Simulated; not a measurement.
# PdCr3N, r2SCAN0: a self-consistent calculation at fixed positions

Program: an electronic-structure code (development build), plane waves with its own PAW datasets. The cell is a known structure type with other elements put in, at an estimated volume. It was generated, and needn't be a real material.

## Input

Lengths are in Å, energies in eV and positions fractional. Keys for the starting density, mixing and convergence are left out.

```yaml
crystal:
  lattice:
    - [3.93551, 0.0, 0.0]
    - [0.0, 3.93551, 0.0]
    - [0.0, 0.0, 3.93551]
  atoms:
    - { symbol: Pd, position: [0.0, 0.0, 0.0], spin: 1.0 }
    - { symbol: Cr, position: [0.0, 0.5, 0.5], spin: -3.0 }
    - { symbol: Cr, position: [0.5, 0.0, 0.5], spin: 3.0 }
    - { symbol: Cr, position: [0.5, 0.5, 0.0], spin: -3.0 }
    - { symbol: "N", position: [0.5, 0.5, 0.5] }
kpoints:
  mp_grid: { grid: [5, 5, 5], shift: [0, 0, 0] }
magnetization:
  spin_polarized: true
scf:
  occupations: { method: fermi_dirac }
hamiltonian:
  pseudopotentials: { kind: paw }
  xc: r2scan0
basis:
  ecutwfc: 500
```

## Result

- Free energy: -17514.3757 eV per cell, -3502.8751 eV per atom (its zero depends on the PAW datasets)
- Energy extrapolated to zero smearing: -17514.3695 eV per cell
- Valence electrons: 65
- k-points at the start of the run: 18
- Spin: collinear
- Total spin moment of the cell: about -3.6 μB

Electrons near each atom are the smooth valence density's integral over a sphere (radii in Å: Pd 1.40, Cr 1.40, N 1.02). The spheres may overlap, only waves up to 11 Å⁻¹ are summed, and the values aren't ionic charges. The spin moments are the program's own, from other spheres that don't overlap.

| Atom | Electrons | Spin moment, μB |
|---|---|---|
| Pd 1 | 17.55 | -0.09 |
| Cr 2 | 13.75 | -2.82 |
| Cr 3 | 13.75 | 2.77 |
| Cr 4 | 13.75 | -2.82 |
| N 5 | 5.36 | 0.01 |

Long-wave Fourier components of the smooth valence density, as its integral over the cell times exp(-iG·r), in electrons:

| h k l | d, Å | Re | Im |
|---|---|---|---|
| 0 0 1 | 3.936 | -1.03 | 0.00 |
| 0 1 0 | 3.936 | -0.96 | 0.00 |
| 1 0 0 | 3.936 | -1.03 | 0.00 |
| 0 1 1 | 2.783 | 5.34 | 0.00 |
| 0 1 -1 | 2.783 | 5.34 | 0.00 |
| 1 0 1 | 2.783 | 5.25 | 0.00 |
| 1 0 -1 | 2.783 | 5.25 | 0.00 |
| 1 1 0 | 2.783 | 5.34 | 0.00 |
| 1 -1 0 | 2.783 | 5.34 | 0.00 |
| 1 1 1 | 2.272 | 28.9 | 0.00 |
| 1 1 -1 | 2.272 | 28.9 | 0.00 |
| 1 -1 1 | 2.272 | 28.9 | 0.00 |
| 1 -1 -1 | 2.272 | 28.9 | 0.00 |
| 0 0 2 | 1.968 | 29.0 | 0.00 |

This state isn't known to be the ground state. A hybrid can settle in a wrong state on a partly filled d or f shell, so these values are doubtful.
